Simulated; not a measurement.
# Co9Ho3, r2SCAN: a self-consistent calculation at fixed positions

Program: an electronic-structure code (development build), plane waves with its own PAW datasets. The cell is strained, with displaced atoms. It was generated, and needn't be a real material.

## Input

Lengths are in Å, energies in eV and positions fractional. Keys for the starting density, mixing and convergence are left out.

```yaml
crystal:
  lattice:
    - [4.846109, -0.003003, 0.108221]
    - [-2.425655, 4.167496, -0.139539]
    - [0.177333, -2.937387, 8.488719]
  atoms:
    - { symbol: Co, position: [0.552655, 0.049353, 0.493189] }
    - { symbol: Co, position: [0.336796, 0.673129, 0.985524] }
    - { symbol: Co, position: [0.662381, 0.32273, 0.980672] }
    - { symbol: Ho, position: [0.013354, 0.021545, 0.984981] }
    - { symbol: Co, position: [0.583071, 0.719213, 0.286578] }
    - { symbol: Co, position: [0.595878, 0.15257, 0.240938] }
    - { symbol: Co, position: [0.074333, 0.641474, 0.241102] }
    - { symbol: Co, position: [0.42477, 0.354225, 0.751648] }
    - { symbol: Co, position: [0.899456, 0.323473, 0.771564] }
    - { symbol: Co, position: [0.473569, 0.814199, 0.739592] }
    - { symbol: Ho, position: [0.146164, 0.312619, 0.410311] }
    - { symbol: Ho, position: [0.900195, 0.783866, 0.605182] }
kpoints:
  mp_grid: { grid: [4, 5, 2], shift: [0.5, 0.5, 0.5] }
magnetization:
  spin_polarized: false
scf:
  occupations: { method: gaussian, width: 0.1917 }
  lower_state_search: standard
hamiltonian:
  pseudopotentials: { kind: paw }
  xc: r2scan
basis:
  ecutwfc: 500
```

## Result

- Free energy: -80162.7493 eV per cell, -6680.2291 eV per atom (its zero depends on the PAW datasets)
- Energy extrapolated to zero smearing: -80162.2862 eV per cell
- Valence electrons: 216
- k-points at the start of the run: 20
- Spin: not polarised

Electrons near each atom are the smooth valence density's integral over a sphere (radii in Å: Co 1.39, Ho 1.40). The spheres may overlap, only waves up to 11 Å⁻¹ are summed, and the values aren't ionic charges.

| Atom | Electrons |
|---|---|
| Co 1 | 17.09 |
| Co 2 | 16.83 |
| Co 3 | 16.91 |
| Ho 4 | 19.02 |
| Co 5 | 17.21 |
| Co 6 | 16.98 |
| Co 7 | 16.88 |
| Co 8 | 17.17 |
| Co 9 | 17.25 |
| Co 10 | 17.25 |
| Ho 11 | 19.21 |
| Ho 12 | 19.27 |

Long-wave Fourier components of the smooth valence density, as its integral over the cell times exp(-iG·r), in electrons:

| h k l | d, Å | Re | Im |
|---|---|---|---|
| 0 0 1 | 8.421 | 3.00 | 6.46 |
| 0 0 2 | 4.210 | -14.7 | 14.8 |
| 1 0 0 | 4.142 | -16.4 | 8.35 |
| 0 1 -1 | 4.134 | -15.7 | -2.78 |
| 1 -1 0 | 4.093 | -17.8 | 17.0 |
| 1 -1 1 | 4.043 | -4.08 | 7.93 |
| 1 0 -1 | 3.953 | 4.83 | -1.99 |
| 0 1 0 | 3.909 | 0.74 | -3.38 |
| 0 1 -2 | 3.541 | -1.63 | 0.80 |
| 1 0 1 | 3.518 | -1.80 | -3.98 |
| 1 -1 -1 | 3.401 | -6.42 | -17.8 |
| 1 -1 2 | 3.318 | -9.68 | -6.62 |
| 1 0 -2 | 3.196 | 5.72 | -1.09 |
| 0 1 1 | 3.153 | -1.87 | -4.45 |

This state isn't known to be the ground state.
